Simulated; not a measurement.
# I4Ag4, PBE: a self-consistent calculation at fixed positions

Program: an electronic-structure code (development build), plane waves with its own PAW datasets. The cell is a crystal's, with a point defect. It was generated, and needn't be a real material.

## Input

Lengths are in Å, energies in eV and positions fractional. Keys for the starting density, mixing and convergence are left out.

```yaml
crystal:
  lattice:
    - [-3.185458, 3.074185, 6.107636]
    - [3.054536, -3.118634, 6.064399]
    - [3.110355, 3.086768, -0.043843]
  atoms:
    - { symbol: I, position: [0.243849, 0.255839, 0.997088] }
    - { symbol: I, position: [0.237177, 0.74555, 0.524078] }
    - { symbol: I, position: [0.749621, 0.227613, 0.505586] }
    - { symbol: Ag, position: [0.740975, 0.764133, 0.975938] }
    - { symbol: Ag, position: [0.962616, 0.982999, 0.91267] }
    - { symbol: Ag, position: [0.961251, 0.51054, 0.501228] }
    - { symbol: I, position: [0.509755, 0.979135, 0.532547] }
    - { symbol: Ag, position: [0.488845, 0.513494, 0.971727] }
kpoints:
  mp_grid: { grid: [3, 3, 4], shift: [0.0, 0.5, 0.0] }
magnetization:
  spin_polarized: false
scf:
  occupations: { method: fermi_dirac, width: 0.0847 }
  lower_state_search: "off"
hamiltonian:
  pseudopotentials: { kind: paw }
  xc: pbe
basis:
  ecutwfc: 420
```

## Result

- Free energy: -60412.1402 eV per cell, -7551.5175 eV per atom (its zero depends on the PAW datasets)
- Energy extrapolated to zero smearing: -60412.1049 eV per cell
- Valence electrons: 144
- k-points at the start of the run: 19
- Spin: not polarised

Electrons near each atom are the smooth valence density's integral over a sphere (radii in Å: I 1.40, Ag 1.40). The spheres may overlap, only waves up to 11 Å⁻¹ are summed, and the values aren't ionic charges.

| Atom | Electrons |
|---|---|
| I 1 | 15.06 |
| I 2 | 15.05 |
| I 3 | 15.08 |
| Ag 4 | 17.95 |
| Ag 5 | 17.96 |
| Ag 6 | 17.83 |
| I 7 | 15.09 |
| Ag 8 | 17.84 |

Long-wave Fourier components of the smooth valence density, as its integral over the cell times exp(-iG·r), in electrons:

| h k l | d, Å | Re | Im |
|---|---|---|---|
| 1 0 0 | 7.160 | 2.15 | 10.2 |
| 0 1 0 | 7.093 | 0.28 | 8.79 |
| 1 1 0 | 6.085 | -1.08 | 5.62 |
| 1 -1 0 | 4.395 | 5.60 | 6.50 |
| 0 0 1 | 4.381 | 2.70 | 18.6 |
| 1 0 -1 | 3.767 | -3.51 | -2.72 |
| 0 1 -1 | 3.737 | 5.12 | -5.09 |
| 0 1 1 | 3.718 | -4.21 | 9.71 |
| 1 0 1 | 3.708 | -8.19 | 2.33 |
| 2 1 0 | 3.697 | -3.20 | -1.19 |
| 1 2 0 | 3.670 | 1.70 | 4.76 |
| 1 1 -1 | 3.590 | 4.64 | -2.15 |
| 2 0 0 | 3.580 | 1.89 | 9.13 |
| 0 2 0 | 3.546 | 4.73 | 1.28 |

This state isn't known to be the ground state.
